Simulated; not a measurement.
# CoSi2FFeO2, r2SCAN: a self-consistent calculation at fixed positions

Program: an electronic-structure code (development build), plane waves with its own PAW datasets. The cell is a stack of two films. It was generated, and needn't be a real material.

## Input

Lengths are in Å, energies in eV and positions fractional. Keys for the starting density, mixing and convergence are left out.

```yaml
crystal:
  lattice:
    - [3.351472, -0.138976, 0.046313]
    - [-0.222246, 5.28963, -0.042536]
    - [0.061033, -0.035053, 4.270373]
  atoms:
    - { symbol: Co, position: [0.143204, 0.813937, 0.2645], spin: 3.0 }
    - { symbol: Si, position: [0.649136, 0.100648, 0.229038] }
    - { symbol: Si, position: [0.6119, 0.587106, 0.245676] }
    - { symbol: F, position: [0.893983, 0.574052, 0.666833] }
    - { symbol: Fe, position: [0.464912, 0.084513, 0.63641], spin: 4.0 }
    - { symbol: O, position: [0.389752, 0.311272, 0.87557] }
    - { symbol: O, position: [0.915824, 0.977329, 0.869837] }
kpoints:
  mp_grid: { grid: [5, 4, 4], shift: [0.0, 0.5, 0.0] }
magnetization:
  spin_polarized: true
scf:
  occupations: { method: fermi_dirac }
hamiltonian:
  pseudopotentials: { kind: paw }
  xc: r2scan
basis:
  ecutwfc: 500
```

## Result

- Free energy: -12834.3511 eV per cell, -1833.4787 eV per atom (its zero depends on the PAW datasets)
- Energy extrapolated to zero smearing: -12834.3077 eV per cell
- Valence electrons: 60
- k-points at the start of the run: 40
- Spin: collinear
- Total spin moment of the cell: about 3.2 μB

Electrons near each atom are the smooth valence density's integral over a sphere (radii in Å: Co 1.39, Si 1.40, F 0.96, Fe 1.40, O 0.95). The spheres may overlap, only waves up to 11 Å⁻¹ are summed, and the values aren't ionic charges. The spin moments are the program's own, from other spheres that don't overlap.

| Atom | Electrons | Spin moment, μB |
|---|---|---|
| Co 1 | 17.56 | 0.82 |
| Si 2 | 4.96 | -0.03 |
| Si 3 | 3.81 | -0.04 |
| F 4 | 6.69 | 0.02 |
| Fe 5 | 17.41 | 1.85 |
| O 6 | 5.80 | 0.16 |
| O 7 | 5.73 | 0.07 |

Long-wave Fourier components of the smooth valence density, as its integral over the cell times exp(-iG·r), in electrons:

| h k l | d, Å | Re | Im |
|---|---|---|---|
| 0 1 0 | 5.275 | 15.5 | 5.38 |
| 0 0 1 | 4.269 | -5.68 | 4.26 |
| 0 1 -1 | 3.342 | -19.9 | -1.27 |
| 1 0 0 | 3.342 | -0.38 | -8.22 |
| 0 1 1 | 3.295 | 14.2 | -0.74 |
| 1 -1 0 | 2.935 | -8.78 | -23.7 |
| 1 1 0 | 2.723 | -1.77 | 12.1 |
| 1 0 1 | 2.667 | -4.64 | -9.86 |
| 0 2 0 | 2.638 | 1.41 | -2.09 |
| 1 0 -1 | 2.597 | 13.3 | 10.4 |
| 1 -1 1 | 2.455 | 10.6 | 10.5 |
| 1 -1 -1 | 2.383 | 11.6 | 4.06 |
| 1 1 1 | 2.311 | 5.80 | -17.6 |
| 1 1 -1 | 2.280 | 10.9 | 21.7 |

This state isn't known to be the ground state.
